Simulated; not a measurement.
# Cl8, a composed functional: a self-consistent calculation at fixed positions

Program: an electronic-structure code (development build), plane waves with its own PAW datasets. The cell is a known structure type with other elements put in, at an estimated volume, with no exact symmetry. It was generated, and needn't be a real material.

## Input

Lengths are in Å, energies in eV and positions fractional. Keys for the starting density, mixing and convergence are left out.

```yaml
crystal:
  lattice:
    - [-6.50157865, -0.15873908, 0.03735078]
    - [-0.2101256, -8.27935205, 0.10523022]
    - [-0.02681554, -0.05707393, 4.43173269]
  atoms:
    - { symbol: Cl, position: [0.995351, 0.894906, 0.126996] }
    - { symbol: Cl, position: [0.481533, 0.89413, 0.62643] }
    - { symbol: Cl, position: [0.986265, 0.60304, 0.625949] }
    - { symbol: Cl, position: [0.535049, 0.591609, 0.185532] }
    - { symbol: Cl, position: [0.998687, 0.087134, 0.872638] }
    - { symbol: Cl, position: [0.499548, 0.125991, 0.369482] }
    - { symbol: Cl, position: [0.003186, 0.402543, 0.377357] }
    - { symbol: Cl, position: [0.510556, 0.41765, 0.871704] }
kpoints:
  mp_grid: { grid: [3, 2, 4], shift: [0.0, 0.0, 0.5] }
magnetization:
  spin_polarized: false
scf:
  occupations: { method: fermi_dirac, width: 0.0207 }
  lower_state_search: "off"
hamiltonian:
  pseudopotentials: { kind: paw }
  xc: { exchange: rpbe, correlation: pbe }
basis:
  ecutwfc: 420
```

## Result

- Free energy: -8665.6110 eV per cell, -1083.2014 eV per atom (its zero depends on the PAW datasets)
- Energy extrapolated to zero smearing: -8665.6110 eV per cell
- Valence electrons: 56
- k-points at the start of the run: 12
- Spin: not polarised

Electrons near each atom are the smooth valence density's integral over a sphere (radii in Å: Cl 1.28). The spheres may overlap, only waves up to 11 Å⁻¹ are summed, and the values aren't ionic charges.

| Atom | Electrons |
|---|---|
| Cl 1 | 6.33 |
| Cl 2 | 6.03 |
| Cl 3 | 6.21 |
| Cl 4 | 6.18 |
| Cl 5 | 6.33 |
| Cl 6 | 6.02 |
| Cl 7 | 6.21 |
| Cl 8 | 6.17 |

Long-wave Fourier components of the smooth valence density, as its integral over the cell times exp(-iG·r), in electrons:

| h k l | d, Å | Re | Im |
|---|---|---|---|
| 0 1 0 | 8.270 | -1.17 | 0.49 |
| 1 0 0 | 6.495 | 0.19 | 1.60 |
| 1 1 0 | 5.236 | 0.73 | -0.97 |
| 1 -1 0 | 4.989 | 1.69 | -2.86 |
| 0 0 1 | 4.431 | -1.56 | -1.01 |
| 0 2 0 | 4.135 | 11.9 | -0.12 |
| 0 1 1 | 3.947 | 1.04 | 1.01 |
| 0 1 -1 | 3.865 | 1.97 | -1.18 |
| 1 0 1 | 3.679 | 1.89 | 1.79 |
| 1 0 -1 | 3.642 | 0.43 | -0.09 |
| 1 2 0 | 3.569 | 2.19 | 1.07 |
| 1 1 1 | 3.424 | 17.1 | 0.77 |
| 1 -2 0 | 3.412 | -0.56 | -0.03 |
| 1 1 -1 | 3.342 | 15.8 | 0.35 |

This state isn't known to be the ground state.
